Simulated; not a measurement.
# NiCr2S4Se, PBE +U: a self-consistent calculation at fixed positions

Program: an electronic-structure code (development build), plane waves with its own PAW datasets. The cell is a crystal's, with a point defect. It was generated, and needn't be a real material.

## Input

Lengths are in Å, energies in eV and positions fractional. Keys for the starting density, mixing and convergence are left out.

```yaml
crystal:
  lattice:
    - [-0.006066, 3.639698, -0.081317]
    - [6.184759, -0.010536, 0.150993]
    - [-3.1307, 1.957351, -5.875987]
  atoms:
    - { symbol: Ni, position: [0.471838, 0.509704, 0.023599] }
    - { symbol: Cr, position: [0.237941, 0.747145, 0.534311] }
    - { symbol: Cr, position: [0.773099, 0.216831, 0.454519] }
    - { symbol: S, position: [0.864922, 0.506215, 0.274777] }
    - { symbol: S, position: [0.123433, 0.548031, 0.741942] }
    - { symbol: S, position: [0.336835, 0.937722, 0.225352] }
    - { symbol: S, position: [0.600423, 0.041163, 0.74984] }
    - { symbol: Se, position: [0.194158, 0.884515, 0.926816] }
kpoints:
  mp_grid: { grid: [5, 4, 3], shift: [0.0, 0.5, 0.0] }
magnetization:
  spin_polarized: true
scf:
  occupations: { method: fermi_dirac }
hamiltonian:
  pseudopotentials: { kind: paw }
  xc: pbe
  hubbard:
    projectors: all-electron-ortho-atomic
    sites:
      - { species: Cr, l: d, u_eff: 1.44 }
      - { species: Ni, l: d, u_eff: 1.18 }
total_charge: 1
basis:
  ecutwfc: 420
```

## Result

- Free energy: -21679.1398 eV per cell, -2709.8925 eV per atom (its zero depends on the PAW datasets)
- Energy extrapolated to zero smearing: -21679.0698 eV per cell
- Valence electrons: 85
- k-points at the start of the run: 30
- Spin: collinear
- Total spin moment of the cell: about -1.9 μB

Electrons near each atom are the smooth valence density's integral over a sphere (radii in Å: Ni 1.38, Cr 1.40, S 1.32, Se 1.40). The spheres may overlap, only waves up to 11 Å⁻¹ are summed, and the values aren't ionic charges. The spin moments are the program's own, from other spheres that don't overlap.

| Atom | Electrons | Spin moment, μB |
|---|---|---|
| Ni 1 | 17.36 | -0.97 |
| Cr 2 | 13.47 | 2.76 |
| Cr 3 | 13.04 | -3.25 |
| S 4 | 5.34 | -0.09 |
| S 5 | 5.83 | -0.02 |
| S 6 | 5.56 | 0.04 |
| S 7 | 5.48 | -0.07 |
| Se 8 | 15.89 | -0.03 |

Long-wave Fourier components of the smooth valence density, as its integral over the cell times exp(-iG·r), in electrons:

| h k l | d, Å | Re | Im |
|---|---|---|---|
| 0 0 1 | 5.753 | 4.89 | 2.97 |
| 0 1 -1 | 5.517 | 0.80 | 2.17 |
| 0 1 0 | 5.379 | -3.92 | 12.6 |
| 1 0 1 | 3.514 | -3.67 | -10.0 |
| 1 0 0 | 3.424 | -7.65 | -14.1 |
| 0 1 -2 | 3.305 | -10.7 | -5.68 |
| 0 1 1 | 3.216 | -14.0 | 12.7 |
| 1 -1 1 | 3.138 | 27.8 | -13.0 |
| 1 1 0 | 3.131 | 37.2 | -2.24 |
| 0 2 -1 | 3.092 | 33.6 | 13.6 |
| 0 0 2 | 2.876 | 25.5 | 5.30 |
| 1 -1 2 | 2.820 | 9.00 | -6.63 |
| 1 1 1 | 2.778 | -1.14 | -3.52 |
| 0 2 -2 | 2.759 | -2.74 | 5.78 |

This state isn't known to be the ground state.
